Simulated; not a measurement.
# TmRh2Si2, r2SCAN: a self-consistent calculation at fixed positions

Program: an electronic-structure code (development build), plane waves with its own PAW datasets. The cell is a known structure type with other elements put in, then strained and with its atoms displaced. It was generated, and needn't be a real material.

## Input

Lengths are in Å, energies in eV and positions fractional. Keys for the starting density, mixing and convergence are left out.

```yaml
crystal:
  lattice:
    - [0.012167, 3.978587, -0.001037]
    - [4.000577, 0.012167, 0.017716]
    - [1.984289, 1.99667, -4.985318]
  atoms:
    - { symbol: Tm, position: [0.982056, 0.019526, 0.963491] }
    - { symbol: Rh, position: [0.758715, 0.222293, 0.496145] }
    - { symbol: Rh, position: [0.199064, 0.775, 0.573925] }
    - { symbol: Si, position: [0.404645, 0.410982, 0.230271] }
    - { symbol: Si, position: [0.619226, 0.601625, 0.81233] }
kpoints:
  mp_grid: { grid: [5, 5, 4], shift: [0.5, 0.0, 0.5] }
magnetization:
  spin_polarized: false
scf:
  occupations: { method: cold, width: 0.0467 }
  lower_state_search: standard
hamiltonian:
  pseudopotentials: { kind: paw }
  xc: r2scan
basis:
  ecutwfc: 500
```

## Result

- Free energy: -27033.6560 eV per cell, -5406.7312 eV per atom (its zero depends on the PAW datasets)
- Energy extrapolated to zero smearing: -27033.6573 eV per cell
- Valence electrons: 65
- k-points at the start of the run: 50
- Spin: not polarised

Electrons near each atom are the smooth valence density's integral over a sphere (radii in Å: Tm 1.40, Rh 1.40, Si 1.40). The spheres may overlap, only waves up to 11 Å⁻¹ are summed, and the values aren't ionic charges.

| Atom | Electrons |
|---|---|
| Tm 1 | 21.01 |
| Rh 2 | 16.56 |
| Rh 3 | 16.70 |
| Si 4 | 3.90 |
| Si 5 | 4.28 |

Long-wave Fourier components of the smooth valence density, as its integral over the cell times exp(-iG·r), in electrons:

| h k l | d, Å | Re | Im |
|---|---|---|---|
| 0 0 1 | 4.994 | -6.64 | 10.4 |
| 0 1 0 | 3.725 | 18.6 | -1.99 |
| 0 1 1 | 3.702 | 5.05 | 4.44 |
| 1 0 1 | 3.697 | 15.2 | 6.39 |
| 1 0 0 | 3.695 | 19.3 | 2.87 |
| 1 1 1 | 2.830 | -3.22 | 4.41 |
| 1 -1 0 | 2.812 | -2.34 | 1.07 |
| 0 1 -1 | 2.570 | 15.2 | -4.55 |
| 1 0 2 | 2.554 | 7.02 | 9.25 |
| 1 0 -1 | 2.552 | 7.26 | -4.32 |
| 0 1 2 | 2.548 | 24.0 | -0.18 |
| 0 0 2 | 2.497 | 25.9 | -0.28 |
| 1 1 0 | 2.468 | 31.6 | 2.34 |
| 1 -1 1 | 2.457 | 30.1 | 4.47 |

This state isn't known to be the ground state.
